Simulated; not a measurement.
# PtTi, r2SCAN0: a self-consistent calculation at fixed positions

Program: an electronic-structure code (development build), plane waves with its own PAW datasets. The cell is a known structure type with other elements put in, then strained and with its atoms displaced. It was generated, and needn't be a real material.

## Input

Lengths are in Å, energies in eV and positions fractional. Keys for the starting density, mixing and convergence are left out.

```yaml
crystal:
  lattice:
    - [3.235617, -0.010784, -0.015303]
    - [-0.010784, 3.256178, 0.003962]
    - [-0.015303, 0.003962, 3.252287]
  atoms:
    - { symbol: Pt, position: [0.968903, 0.009296, 0.958052] }
    - { symbol: Ti, position: [0.567262, 0.531679, 0.538232], spin: 1.0 }
kpoints:
  mp_grid: { grid: [6, 6, 6], shift: [0, 0, 0] }
magnetization:
  spin_polarized: true
scf:
  occupations: { method: fermi_dirac, width: 0.1048 }
hamiltonian:
  pseudopotentials: { kind: paw }
  xc: r2scan0
basis:
  ecutwfc: 500
```

## Result

- Free energy: -15037.7089 eV per cell, -7518.8544 eV per atom (its zero depends on the PAW datasets)
- Energy extrapolated to zero smearing: -15037.7056 eV per cell
- Valence electrons: 30
- k-points at the start of the run: 112
- Spin: collinear
- Total spin moment of the cell: about 1.0 μB

Electrons near each atom are the smooth valence density's integral over a sphere (radii in Å: Pt 1.40, Ti 1.40). The spheres may overlap, only waves up to 11 Å⁻¹ are summed, and the values aren't ionic charges. The spin moments are the program's own, from other spheres that don't overlap.

| Atom | Electrons | Spin moment, μB |
|---|---|---|
| Pt 1 | 17.16 | 0.01 |
| Ti 2 | 10.87 | 0.77 |

Long-wave Fourier components of the smooth valence density, as the integral over the cell of the density times exp(-iG·r), in electrons:

| h k l | d, Å | Re | Im |
|---|---|---|---|
| 0 1 0 | 3.256 | 4.19 | 0.85 |
| 0 0 1 | 3.252 | 3.86 | 4.95 |
| 1 0 0 | 3.236 | 4.51 | 5.48 |
| 1 0 -1 | 2.305 | 13.4 | -1.56 |
| 0 1 1 | 2.304 | 12.9 | -0.78 |
| 1 -1 0 | 2.303 | 13.1 | 0.76 |
| 0 1 -1 | 2.298 | 13.1 | -2.28 |
| 1 1 0 | 2.288 | 12.3 | -2.14 |
| 1 0 1 | 2.283 | 11.4 | 0.07 |
| 1 -1 -1 | 1.887 | 1.24 | -0.14 |
| 1 1 -1 | 1.875 | 1.48 | 0.92 |
| 1 -1 1 | 1.872 | 0.84 | 4.74 |
| 1 1 1 | 1.867 | 2.18 | 5.52 |
| 0 2 0 | 1.628 | 7.37 | -1.85 |

This state isn't known to be the ground state.
